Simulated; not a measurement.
# N2Fe2Mn2, HSE06: a self-consistent calculation at fixed positions

Program: an electronic-structure code (development build), plane waves with its own PAW datasets. The cell is a known structure type with other elements put in, at an estimated volume. It was generated, and needn't be a real material.

## Input

Lengths are in Å, energies in eV and positions fractional. Keys for the starting density, mixing and convergence are left out.

```yaml
crystal:
  lattice:
    - [2.94845513, 0.0, 0.0]
    - [0.0, 2.94845513, 0.0]
    - [0.0, 0.0, 7.17551185]
  atoms:
    - { symbol: "N", position: [0.0, 0.5, 0.35] }
    - { symbol: "N", position: [0.5, 0.0, 0.65] }
    - { symbol: Fe, position: [0.0, 0.5, 0.669], spin: 4.0 }
    - { symbol: Fe, position: [0.5, 0.0, 0.331], spin: 4.0 }
    - { symbol: Mn, position: [0.0, 0.5, 0.088], spin: 4.5 }
    - { symbol: Mn, position: [0.5, 0.0, 0.912], spin: 4.5 }
kpoints:
  mp_grid: { grid: [6, 6, 3], shift: [0, 0, 0] }
magnetization:
  spin_polarized: true
scf:
  occupations: { method: gaussian, width: 0.0154 }
hamiltonian:
  pseudopotentials: { kind: paw }
  xc: hse06
basis:
  ecutwfc: 420
```

## Result

- Free energy: -17521.2455 eV per cell, -2920.2076 eV per atom (its zero depends on the PAW datasets)
- Energy extrapolated to zero smearing: -17521.2455 eV per cell
- Valence electrons: 72
- k-points at the start of the run: 20
- Spin: collinear
- Total spin moment of the cell: about 0.2 μB

Electrons near each atom are the smooth valence density's integral over a sphere (radii in Å: N 1.02, Fe 1.40, Mn 1.40). The spheres may overlap, only waves up to 11 Å⁻¹ are summed, and the values aren't ionic charges. The spin moments are the program's own, from other spheres that don't overlap.

| Atom | Electrons | Spin moment, μB |
|---|---|---|
| N 1 | 5.01 | 0.11 |
| N 2 | 5.01 | -0.05 |
| Fe 3 | 15.81 | -3.25 |
| Fe 4 | 15.81 | 3.31 |
| Mn 5 | 15.07 | -3.05 |
| Mn 6 | 15.07 | 3.07 |

Long-wave Fourier components of the smooth valence density, as its integral over the cell times exp(-iG·r), in electrons:

| h k l | d, Å | Re | Im |
|---|---|---|---|
| 0 0 1 | 7.176 | 3.64 | 0.00 |
| 0 0 2 | 3.588 | -5.08 | 0.00 |
| 0 1 0 | 2.949 | 0.08 | 0.00 |
| 1 0 0 | 2.949 | 0.09 | 0.00 |
| 0 1 1 | 2.727 | -0.05 | -3.43 |
| 0 1 -1 | 2.727 | -0.05 | 3.43 |
| 1 0 1 | 2.727 | -0.05 | 3.44 |
| 1 0 -1 | 2.727 | -0.05 | -3.44 |
| 0 0 3 | 2.392 | 23.2 | 0.00 |
| 0 1 2 | 2.278 | -0.03 | 26.2 |
| 0 1 -2 | 2.278 | -0.03 | -26.2 |
| 1 0 2 | 2.278 | -0.05 | -26.2 |
| 1 0 -2 | 2.278 | -0.05 | 26.2 |
| 1 1 0 | 2.085 | -37.5 | 0.00 |

This state isn't known to be the ground state. A hybrid can settle in a wrong state on a partly filled d or f shell, so these values are doubtful.
